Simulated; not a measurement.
# Na6Cu2, PBE +U: a self-consistent calculation at fixed positions

Program: an electronic-structure code (development build), plane waves with its own PAW datasets. The cell is a known structure type with other elements put in, at an estimated volume. It was generated, and needn't be a real material.

## Input

Lengths are in Å, energies in eV and positions fractional. Keys for the starting density, mixing and convergence are left out.

```yaml
crystal:
  lattice:
    - [2.68437523, -1.95568708, -4.90113709]
    - [0.0, 3.32123165, -4.90113709]
    - [3.84447011, 1.95568708, 4.90113709]
  atoms:
    - { symbol: Na, position: [0.917, 0.583, 0.75] }
    - { symbol: Na, position: [0.25, 0.917, 0.75] }
    - { symbol: Na, position: [0.583, 0.25, 0.75] }
    - { symbol: Na, position: [0.083, 0.417, 0.25] }
    - { symbol: Na, position: [0.75, 0.083, 0.25] }
    - { symbol: Na, position: [0.417, 0.75, 0.25] }
    - { symbol: Cu, position: [0.0, 0.0, 0.0] }
    - { symbol: Cu, position: [0.5, 0.5, 0.5] }
kpoints:
  mp_grid: { grid: [4, 4, 3], shift: [0.5, 0.5, 0.5] }
magnetization:
  spin_polarized: false
scf:
  occupations: { method: fermi_dirac }
hamiltonian:
  pseudopotentials: { kind: paw }
  xc: pbe
  hubbard:
    projectors: all-electron-ortho-atomic
    sites: [{ species: Cu, l: d, u_eff: 6.02 }]
basis:
  ecutwfc: 420
```

## Result

- Free energy: -22163.6941 eV per cell, -2770.4618 eV per atom (its zero depends on the PAW datasets)
- Energy extrapolated to zero smearing: -22163.6416 eV per cell
- Valence electrons: 92
- k-points at the start of the run: 16
- Spin: not polarised

Electrons near each atom are the smooth valence density's integral over a sphere (radii in Å: Na 1.40, Cu 1.40). The spheres may overlap, only waves up to 11 Å⁻¹ are summed, and the values aren't ionic charges.

| Atom | Electrons |
|---|---|
| Na 1 | 8.50 |
| Na 2 | 8.50 |
| Na 3 | 8.50 |
| Na 4 | 8.50 |
| Na 5 | 8.50 |
| Na 6 | 8.50 |
| Cu 7 | 18.53 |
| Cu 8 | 18.53 |

Eigenvalues of the Hubbard occupation matrices (for one spin):

- Cu 7 3d: 1.00 1.00 1.00 1.00 1.00
- Cu 8 3d: 1.00 1.00 1.00 1.00 1.00

Long-wave Fourier components of the smooth valence density, as its integral over the cell times exp(-iG·r), in electrons:

| h k l | d, Å | Re | Im |
|---|---|---|---|
| 1 1 0 | 4.368 | 33.4 | 0.00 |
| 0 1 -1 | 4.368 | 33.4 | 0.00 |
| 1 0 -1 | 4.368 | 33.4 | 0.00 |
| 1 0 1 | 3.236 | 30.2 | 0.00 |
| 0 1 1 | 3.236 | 30.2 | 0.00 |
| 1 1 -2 | 3.236 | 30.2 | 0.00 |
| 2 1 -1 | 2.960 | 9.25 | 0.00 |
| 1 2 -1 | 2.960 | 9.25 | 0.00 |
| 1 -1 0 | 2.960 | 9.25 | 0.00 |
| 0 0 2 | 2.781 | -10.4 | 0.00 |
| 1 -1 1 | 2.613 | 32.4 | 0.00 |
| 1 -1 -1 | 2.613 | -32.4 | 0.00 |
| 2 1 0 | 2.613 | -32.4 | 0.00 |
| 1 2 0 | 2.613 | 32.4 | 0.00 |

This state isn't known to be the ground state.
